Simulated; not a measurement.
# BaEr2CoO5, PBE: a self-consistent calculation at fixed positions

Program: an electronic-structure code (development build), plane waves with its own PAW datasets. The cell matches entry 2002428 of the Crystallography Open Database, at 0.992 times its volume per atom.

## Input

Lengths are in Å, energies in eV and positions fractional. Keys for the starting density, mixing and convergence are left out.

```yaml
crystal:
  lattice:
    - [0.0, 5.753684, 0.0]
    - [3.723441, 0.0, 0.0]
    - [1.861721, 2.876842, -5.694353]
  atoms:
    - { symbol: Ba, position: [0.0, 0.0, 0.0] }
    - { symbol: Er, position: [0.7038, 0.2038, 0.5924] }
    - { symbol: Er, position: [0.2962, 0.7962, 0.4076] }
    - { symbol: Co, position: [0.5, 0.5, 0.0] }
    - { symbol: O, position: [0.5, 0.0, 0.0] }
    - { symbol: O, position: [0.107, 0.348, 0.304] }
    - { symbol: O, position: [0.589, 0.348, 0.304] }
    - { symbol: O, position: [0.893, 0.652, 0.696] }
    - { symbol: O, position: [0.411, 0.652, 0.696] }
kpoints:
  mp_grid: { grid: [4, 5, 3], shift: [0.5, 0.5, 0.0] }
magnetization:
  spin_polarized: false
scf:
  occupations: { method: fermi_dirac }
  lower_state_search: "off"
hamiltonian:
  pseudopotentials: { kind: paw }
  xc: pbe
basis:
  ecutwfc: 420
```

## Result

- Free energy: -38094.3816 eV per cell, -4232.7091 eV per atom (its zero depends on the PAW datasets)
- Energy extrapolated to zero smearing: -38093.7639 eV per cell
- Valence electrons: 101
- k-points at the start of the run: 30
- Spin: not polarised

Electrons near each atom are the smooth valence density's integral over a sphere (radii in Å: Ba 1.40, Er 1.40, Co 1.39, O 0.95). The spheres may overlap, only waves up to 11 Å⁻¹ are summed, and the values aren't ionic charges.

| Atom | Electrons |
|---|---|
| Ba 1 | 7.37 |
| Er 2 | 20.19 |
| Er 3 | 20.19 |
| Co 4 | 17.10 |
| O 5 | 5.76 |
| O 6 | 5.64 |
| O 7 | 5.64 |
| O 8 | 5.64 |
| O 9 | 5.64 |

Long-wave Fourier components of the smooth valence density, as its integral over the cell times exp(-iG·r), in electrons:

| h k l | d, Å | Re | Im |
|---|---|---|---|
| 0 0 1 | 5.694 | -11.4 | 0.00 |
| 1 0 0 | 5.136 | -25.3 | 0.00 |
| 1 0 1 | 5.136 | -25.3 | 0.00 |
| 0 1 0 | 3.539 | -6.38 | 0.00 |
| 0 1 1 | 3.539 | -6.38 | 0.00 |
| 1 0 2 | 3.169 | 10.4 | 0.00 |
| 1 0 -1 | 3.169 | 10.4 | 0.00 |
| 1 1 1 | 3.126 | -17.1 | 0.00 |
| 1 -1 0 | 3.126 | -17.1 | 0.00 |
| 2 0 1 | 2.877 | 30.4 | 0.00 |
| 0 0 2 | 2.847 | 17.2 | 0.00 |
| 1 1 0 | 2.740 | 33.1 | 0.00 |
| 1 1 2 | 2.740 | 33.1 | 0.00 |
| 1 -1 1 | 2.740 | 33.1 | 0.00 |

This state isn't known to be the ground state.
